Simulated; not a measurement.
# Ni6P6Pr3, a composed functional: a self-consistent calculation at fixed positions

Program: an electronic-structure code (development build), plane waves with its own PAW datasets. The cell is a slab in vacuum. It was generated, and needn't be a real material.

## Input

Lengths are in Å, energies in eV and positions fractional. Keys for the starting density, mixing and convergence are left out.

```yaml
crystal:
  lattice:
    - [3.923317, 0.0, 0.0]
    - [-1.947763, -5.103536, 0.0]
    - [0.0, 0.0, 26.60306016]
  atoms:
    - { symbol: Ni, position: [0.205689, 0.437923, 0.32254329] }
    - { symbol: Ni, position: [0.980831, 0.141609, 0.45937001] }
    - { symbol: Ni, position: [0.892854, 0.840738, 0.60687541] }
    - { symbol: Ni, position: [0.560881, 0.270135, 0.39945663] }
    - { symbol: Ni, position: [0.458747, 0.966864, 0.52789921] }
    - { symbol: Ni, position: [0.361823, 0.722514, 0.66350657] }
    - { symbol: P, position: [0.605044, 0.227326, 0.31951212] }
    - { symbol: P, position: [0.480637, 0.955658, 0.45054761] }
    - { symbol: P, position: [0.297347, 0.631563, 0.58239793] }
    - { symbol: P, position: [0.274931, 0.506407, 0.40480888] }
    - { symbol: P, position: [0.127, 0.178623, 0.54496301] }
    - { symbol: P, position: [0.914301, 0.879652, 0.68048789] }
    - { symbol: Pr, position: [0.873897, 0.843213, 0.36635687] }
    - { symbol: Pr, position: [0.850204, 0.572467, 0.50199221] }
    - { symbol: Pr, position: [0.661666, 0.296052, 0.64338362] }
kpoints:
  mp_grid: { grid: [5, 4, 1], shift: [0.0, 0.5, 0.0] }
magnetization:
  spin_polarized: false
scf:
  occupations: { method: cold, width: 0.0139 }
  lower_state_search: "off"
hamiltonian:
  pseudopotentials: { kind: paw }
  xc: { exchange: slater, correlation: pbe }
efield:
  axis: 3
  dipole_correction: true
  amplitude: -0.216
basis:
  ecutwfc: 420
```

## Result

- Free energy: -58785.7865 eV per cell, -3919.0524 eV per atom (its zero depends on the PAW datasets)
- Energy extrapolated to zero smearing: -58785.7866 eV per cell
- Valence electrons: 177
- k-points at the start of the run: 10
- Spin: not polarised

Electrons near each atom are the smooth valence density's integral over a sphere (radii in Å: Ni 1.38, P 1.39, Pr 1.40). The spheres may overlap, only waves up to 11 Å⁻¹ are summed, and the values aren't ionic charges.

| Atom | Electrons |
|---|---|
| Ni 1 | 17.84 |
| Ni 2 | 18.47 |
| Ni 3 | 18.38 |
| Ni 4 | 18.57 |
| Ni 5 | 18.48 |
| Ni 6 | 18.21 |
| P 7 | 4.71 |
| P 8 | 5.85 |
| P 9 | 4.96 |
| P 10 | 5.16 |
| P 11 | 4.88 |
| P 12 | 5.21 |
| Pr 13 | 10.51 |
| Pr 14 | 10.56 |
| Pr 15 | 10.39 |

Long-wave Fourier components of the smooth valence density, as its integral over the cell times exp(-iG·r), in electrons:

| h k l | d, Å | Re | Im |
|---|---|---|---|
| 0 0 1 | 26.603 | -132 | -1.35 |
| 0 0 2 | 13.302 | 36.5 | 1.01 |
| 0 0 3 | 8.868 | 32.0 | -1.13 |
| 0 0 4 | 6.651 | -33.6 | 4.72 |
| 0 0 5 | 5.321 | -4.65 | -9.67 |
| 0 1 0 | 5.104 | 11.2 | 0.64 |
| 0 1 1 | 5.012 | -50.5 | 15.9 |
| 0 1 -1 | 5.012 | 16.5 | -11.8 |
| 0 1 2 | 4.765 | 69.1 | -21.7 |
| 0 1 -2 | 4.765 | -16.0 | 6.12 |
| 0 0 6 | 4.434 | 30.8 | 9.03 |
| 0 1 3 | 4.423 | -52.5 | 13.5 |
| 0 1 -3 | 4.423 | 1.25 | 9.08 |
| 0 1 4 | 4.049 | 17.6 | -1.22 |

This state isn't known to be the ground state.
